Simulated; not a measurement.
# Ir2B2Ti, PBE with spin-orbit coupling: a self-consistent calculation at fixed positions

Program: an electronic-structure code (development build), plane waves with its own PAW datasets. The cell is a known structure type with other elements put in, at an estimated volume. It was generated, and needn't be a real material.

## Input

Lengths are in Å, energies in eV and positions fractional. Keys for the starting density, mixing and convergence are left out.

```yaml
crystal:
  lattice:
    - [0.0, 2.94766, 0.0]
    - [2.94766, 0.0, 0.0]
    - [1.47383, 1.47383, -6.277519]
  atoms:
    - { symbol: Ir, position: [0.37347, 0.37347, 0.25306], spin: 1, spin_axis: [0.22282, 0.22282, -0.94905] }
    - { symbol: Ir, position: [0.62653, 0.62653, 0.74694], spin: 1, spin_axis: [0.22282, 0.22282, -0.94905] }
    - { symbol: B, position: [0.75, 0.25, 0.5] }
    - { symbol: B, position: [0.25, 0.75, 0.5] }
    - { symbol: Ti, position: [0.0, 0.0, 0.0], spin: 1, spin_axis: [0.22282, 0.22282, -0.94905] }
kpoints:
  mp_grid: { grid: [6, 6, 3], shift: [0.0, 0.0, 0.0] }
magnetization:
  noncollinear: true
  spin_orbit: true
scf:
  occupations: { method: fermi_dirac, width: 0.0273 }
hamiltonian:
  pseudopotentials: { kind: paw_fr }
  xc: pbe
basis:
  ecutwfc: 420
```

## Result

- Free energy: -26746.5666 eV per cell, -5349.3133 eV per atom (its zero depends on the PAW datasets)
- Energy extrapolated to zero smearing: -26746.5605 eV per cell
- Valence electrons: 52
- k-points at the start of the run: 34
- Spin: spinor wavefunctions
- Total spin moment of the cell: about (0.0, 0.0, -0.1) μB

Electrons near each atom are the smooth valence density's integral over a sphere (radii in Å: Ir 1.40, B 1.15, Ti 1.40). The spheres may overlap, only waves up to 11 Å⁻¹ are summed, and the values aren't ionic charges. The spin moments are the program's own, under a smooth weight round each atom that overlaps its neighbours', so an atom can show some of a neighbour's spin and they needn't add up to the total.

| Atom | Electrons | Spin moment (x, y, z), μB |
|---|---|---|
| Ir 1 | 16.54 | 0.00, 0.00, -0.01 |
| Ir 2 | 16.54 | 0.00, 0.00, -0.01 |
| B 3 | 3.33 | 0.00, 0.00, -0.01 |
| B 4 | 3.33 | 0.00, 0.00, -0.01 |
| Ti 5 | 11.51 | 0.01, 0.01, -0.07 |

Long-wave Fourier components of the smooth valence density, as its integral over the cell times exp(-iG·r), in electrons:

| h k l | d, Å | Re | Im |
|---|---|---|---|
| 0 0 1 | 6.277 | 4.98 | 0.00 |
| 0 0 2 | 3.139 | -10.2 | 0.00 |
| 0 1 0 | 2.870 | -6.20 | 0.00 |
| 0 1 1 | 2.870 | -6.20 | 0.00 |
| 1 0 0 | 2.870 | -6.20 | 0.00 |
| 1 0 1 | 2.870 | -6.20 | 0.00 |
| 0 1 2 | 2.410 | 17.1 | 0.00 |
| 0 1 -1 | 2.410 | 17.1 | 0.00 |
| 1 0 2 | 2.410 | 17.1 | 0.00 |
| 1 0 -1 | 2.410 | 17.1 | 0.00 |
| 0 0 3 | 2.092 | 4.90 | 0.00 |
| 1 1 1 | 2.084 | 16.0 | 0.00 |
| 1 -1 0 | 2.084 | 16.0 | 0.00 |
| 1 1 0 | 1.978 | 5.41 | 0.00 |

This state isn't known to be the ground state.
